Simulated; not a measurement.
# SiAuF2, r2SCAN: a self-consistent calculation at fixed positions

Program: an electronic-structure code (development build), plane waves with its own PAW datasets. The cell is a known structure type with other elements put in, then strained and with its atoms displaced. It was generated, and needn't be a real material.

## Input

Lengths are in Å, energies in eV and positions fractional. Keys for the starting density, mixing and convergence are left out.

```yaml
crystal:
  lattice:
    - [0.001877, 2.930837, 2.919911]
    - [2.931994, 0.003033, 2.918756]
    - [2.939544, 2.937232, -0.004518]
  atoms:
    - { symbol: Si, position: [0.996836, 0.990981, 0.006693] }
    - { symbol: Au, position: [0.727587, 0.763413, 0.782328] }
    - { symbol: F, position: [0.532487, 0.501149, 0.505459] }
    - { symbol: F, position: [0.258486, 0.266927, 0.229429] }
kpoints:
  mp_grid: { grid: [5, 5, 5], shift: [0.5, 0.5, 0.5] }
magnetization:
  spin_polarized: false
scf:
  occupations: { method: fermi_dirac, width: 0.0584 }
  lower_state_search: "off"
hamiltonian:
  pseudopotentials: { kind: paw }
  xc: r2scan
basis:
  ecutwfc: 500
```

## Result

- Free energy: -15419.3050 eV per cell, -3854.8262 eV per atom (its zero depends on the PAW datasets)
- Energy extrapolated to zero smearing: -15419.2983 eV per cell
- Valence electrons: 37
- k-points at the start of the run: 63
- Spin: not polarised

Electrons near each atom are the smooth valence density's integral over a sphere (radii in Å: Si 1.40, Au 1.40, F 0.96). The spheres may overlap, only waves up to 11 Å⁻¹ are summed, and the values aren't ionic charges.

| Atom | Electrons |
|---|---|
| Si 1 | 3.02 |
| Au 2 | 17.86 |
| F 3 | 6.67 |
| F 4 | 6.67 |

Long-wave Fourier components of the smooth valence density, as its integral over the cell times exp(-iG·r), in electrons:

| h k l | d, Å | Re | Im |
|---|---|---|---|
| 0 0 1 | 3.390 | -1.21 | 6.96 |
| 1 1 1 | 3.383 | -6.08 | -5.45 |
| 1 0 0 | 3.380 | -6.51 | 8.09 |
| 0 1 0 | 3.378 | -4.05 | 7.09 |
| 0 1 1 | 2.935 | -10.1 | 2.92 |
| 1 0 1 | 2.933 | -10.7 | -0.98 |
| 1 1 0 | 2.922 | -10.6 | -0.84 |
| 1 1 2 | 2.078 | 15.3 | -3.33 |
| 1 0 -1 | 2.072 | 15.3 | 1.08 |
| 1 -1 0 | 2.071 | 15.6 | 1.08 |
| 0 1 -1 | 2.071 | 15.7 | 0.03 |
| 2 1 1 | 2.068 | 15.4 | -2.19 |
| 1 2 1 | 2.068 | 15.5 | -3.32 |
| 0 1 2 | 1.772 | -6.75 | -1.22 |

This state isn't known to be the ground state.
